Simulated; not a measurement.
# Hg2Na2Sn2, a composed functional: a self-consistent calculation at fixed positions

Program: an electronic-structure code (development build), plane waves with its own PAW datasets. The cell is a known structure type with other elements put in, at an estimated volume. It was generated, and needn't be a real material.

## Input

Lengths are in Å, energies in eV and positions fractional. Keys for the starting density, mixing and convergence are left out.

```yaml
crystal:
  lattice:
    - [4.531079, 0.0, 0.0]
    - [-2.265539, 3.924034, 0.0]
    - [0.0, 0.0, 9.059362]
  atoms:
    - { symbol: Hg, position: [0.3333, 0.6667, 0.25] }
    - { symbol: Hg, position: [0.6666, 0.3333, 0.75] }
    - { symbol: Na, position: [0.0, 0.0, 0.0] }
    - { symbol: Na, position: [0.0, 0.0, 0.5] }
    - { symbol: Sn, position: [0.3333, 0.6667, 0.75] }
    - { symbol: Sn, position: [0.6666, 0.3333, 0.25] }
kpoints:
  mp_grid: { grid: [5, 5, 2], shift: [0.0, 0.0, 0.5] }
magnetization:
  spin_polarized: false
scf:
  occupations: { method: fermi_dirac, width: 0.0813 }
  lower_state_search: "off"
hamiltonian:
  pseudopotentials: { kind: paw }
  xc: { exchange: b88, correlation: none }
basis:
  ecutwfc: 420
```

## Result

- Free energy: -42339.9508 eV per cell, -7056.6585 eV per atom (its zero depends on the PAW datasets)
- Energy extrapolated to zero smearing: -42339.9098 eV per cell
- Valence electrons: 86
- k-points at the start of the run: 9
- Spin: not polarised

Electrons near each atom are the smooth valence density's integral over a sphere (radii in Å: Hg 1.40, Na 1.40, Sn 1.40). The spheres may overlap, only waves up to 11 Å⁻¹ are summed, and the values aren't ionic charges.

| Atom | Electrons |
|---|---|
| Hg 1 | 18.80 |
| Hg 2 | 18.80 |
| Na 3 | 8.21 |
| Na 4 | 8.21 |
| Sn 5 | 12.44 |
| Sn 6 | 12.44 |

Long-wave Fourier components of the smooth valence density, as its integral over the cell times exp(-iG·r), in electrons:

| h k l | d, Å | Re | Im |
|---|---|---|---|
| 0 0 2 | 4.530 | -38.3 | 0.00 |
| 0 1 0 | 3.924 | -10.4 | 0.00 |
| 1 0 0 | 3.924 | -10.4 | -0.01 |
| 1 -1 0 | 3.924 | -10.4 | -0.01 |
| 0 1 1 | 3.601 | 8.39 | 0.00 |
| 0 1 -1 | 3.601 | -8.39 | 0.00 |
| 1 0 1 | 3.601 | -8.38 | 0.00 |
| 1 0 -1 | 3.601 | 8.38 | 0.00 |
| 1 -1 1 | 3.601 | 8.38 | 0.00 |
| 1 -1 -1 | 3.601 | -8.38 | 0.00 |
| 0 1 2 | 2.966 | 33.5 | 0.00 |
| 0 1 -2 | 2.966 | 33.5 | 0.00 |
| 1 0 2 | 2.966 | 33.5 | 0.01 |
| 1 0 -2 | 2.966 | 33.5 | 0.01 |

This state isn't known to be the ground state.
